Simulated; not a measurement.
# SnF2N2H4, PBE: a self-consistent calculation at fixed positions

Program: an electronic-structure code (development build), plane waves with its own PAW datasets. The cell matches entry 1519014 of the Crystallography Open Database, at 0.990 times its volume per atom.

## Input

Lengths are in Å, energies in eV and positions fractional. Keys for the starting density, mixing and convergence are left out.

```yaml
crystal:
  lattice:
    - [0.0, 3.24859, 0.0]
    - [5.346317, -1.624295, 0.0]
    - [1.365102, 0.0, -4.852296]
  atoms:
    - { symbol: Sn, position: [0.0, 0.0, 0.0] }
    - { symbol: F, position: [0.8812, 0.7624, 0.7537] }
    - { symbol: F, position: [0.1188, 0.2376, 0.2463] }
    - { symbol: "N", position: [0.6067, 0.2134, 0.7706] }
    - { symbol: "N", position: [0.3933, 0.7866, 0.2294] }
    - { symbol: H, position: [0.61, 0.22, 0.566] }
    - { symbol: H, position: [0.39, 0.78, 0.434] }
    - { symbol: H, position: [0.701, 0.402, 0.7762] }
    - { symbol: H, position: [0.299, 0.598, 0.2238] }
kpoints:
  mp_grid: { grid: [6, 4, 4], shift: [0.0, 0.5, 0.5] }
magnetization:
  spin_polarized: false
scf:
  occupations: { method: fermi_dirac }
  lower_state_search: "off"
hamiltonian:
  pseudopotentials: { kind: paw }
  xc: pbe
basis:
  ecutwfc: 420
```

## Result

- Free energy: -8475.4918 eV per cell, -941.7213 eV per atom (its zero depends on the PAW datasets)
- Energy extrapolated to zero smearing: -8475.4918 eV per cell
- Valence electrons: 42
- k-points at the start of the run: 48
- Spin: not polarised

Electrons near each atom are the smooth valence density's integral over a sphere (radii in Å: Sn 1.40, F 0.96, N 1.02, H 0.66). The spheres may overlap, only waves up to 11 Å⁻¹ are summed, and the values aren't ionic charges.

| Atom | Electrons |
|---|---|
| Sn 1 | 12.74 |
| F 2 | 6.72 |
| F 3 | 6.72 |
| N 4 | 5.38 |
| N 5 | 5.38 |
| H 6 | 0.94 |
| H 7 | 0.94 |
| H 8 | 0.95 |
| H 9 | 0.95 |

Long-wave Fourier components of the smooth valence density, as its integral over the cell times exp(-iG·r), in electrons:

| h k l | d, Å | Re | Im |
|---|---|---|---|
| 0 1 0 | 5.146 | 13.2 | 0.00 |
| 0 0 1 | 4.852 | 11.1 | 0.00 |
| 0 1 1 | 4.133 | 6.87 | 0.00 |
| 0 1 -1 | 3.132 | 11.3 | 0.00 |
| 1 0 0 | 3.098 | 9.68 | 0.00 |
| 1 -1 0 | 3.098 | 9.68 | 0.00 |
| 1 0 1 | 2.713 | -4.64 | 0.00 |
| 1 -1 -1 | 2.713 | -4.64 | 0.00 |
| 0 2 1 | 2.581 | 7.49 | 0.00 |
| 0 2 0 | 2.573 | -8.92 | 0.00 |
| 1 0 -1 | 2.520 | 18.5 | 0.00 |
| 1 -1 1 | 2.520 | 18.5 | 0.00 |
| 0 1 2 | 2.467 | 6.11 | 0.00 |
| 0 0 2 | 2.426 | -8.70 | 0.00 |

This state isn't known to be the ground state.
